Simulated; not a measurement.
# Mg4Eu2, r2SCAN: a self-consistent calculation at fixed positions

Program: an electronic-structure code (development build), plane waves with its own PAW datasets. The cell is a known structure type with other elements put in, at an estimated volume. It was generated, and needn't be a real material.

## Input

Lengths are in Å, energies in eV and positions fractional. Keys for the starting density, mixing and convergence are left out.

```yaml
crystal:
  lattice:
    - [4.300734, 0.0, 0.0]
    - [0.0, 3.877697, 0.0]
    - [-1.821444, 0.0, 7.883251]
  atoms:
    - { symbol: Mg, position: [0.0491, 0.25, 0.614] }
    - { symbol: Mg, position: [0.9509, 0.75, 0.386] }
    - { symbol: Eu, position: [0.4108, 0.25, 0.2901] }
    - { symbol: Eu, position: [0.5892, 0.75, 0.7099] }
    - { symbol: Mg, position: [0.8006, 0.25, 0.0156] }
    - { symbol: Mg, position: [0.1994, 0.75, 0.9844] }
kpoints:
  mp_grid: { grid: [4, 5, 3], shift: [0.0, 0.0, 0.0] }
magnetization:
  spin_polarized: false
scf:
  occupations: { method: fermi_dirac }
  lower_state_search: standard
hamiltonian:
  pseudopotentials: { kind: paw }
  xc: r2scan
basis:
  ecutwfc: 500
```

## Result

- Free energy: -25247.9746 eV per cell, -4207.9958 eV per atom (its zero depends on the PAW datasets)
- Energy extrapolated to zero smearing: -25247.8181 eV per cell
- Valence electrons: 74
- k-points at the start of the run: 31 (the crystal's symmetry wasn't imposed)
- Spin: not polarised

Electrons near each atom are the smooth valence density's integral over a sphere (radii in Å: Mg 1.40, Eu 1.40). The spheres may overlap, only waves up to 11 Å⁻¹ are summed, and the values aren't ionic charges.

| Atom | Electrons |
|---|---|
| Mg 1 | 9.17 |
| Mg 2 | 9.17 |
| Eu 3 | 14.88 |
| Eu 4 | 14.88 |
| Mg 5 | 9.11 |
| Mg 6 | 9.11 |

Long-wave Fourier components of the smooth valence density, as its integral over the cell times exp(-iG·r), in electrons:

| h k l | d, Å | Re | Im |
|---|---|---|---|
| 0 0 1 | 7.883 | -3.21 | 0.00 |
| 1 0 0 | 4.190 | -0.17 | 0.00 |
| 1 0 -1 | 4.103 | 6.29 | 0.00 |
| 0 0 2 | 3.942 | -2.89 | 0.00 |
| 0 1 1 | 3.479 | -12.5 | 0.00 |
| 0 1 -1 | 3.479 | 12.5 | 0.00 |
| 1 0 1 | 3.397 | -8.08 | 0.00 |
| 1 0 -2 | 3.261 | 18.0 | 0.00 |
| 1 1 0 | 2.846 | -0.71 | 0.00 |
| 1 -1 0 | 2.846 | 0.73 | 0.00 |
| 1 1 -1 | 2.818 | -4.41 | 0.00 |
| 1 -1 -1 | 2.818 | 4.40 | 0.00 |
| 0 1 2 | 2.764 | -7.47 | 0.00 |
| 0 1 -2 | 2.764 | 7.48 | 0.00 |

This state isn't known to be the ground state.
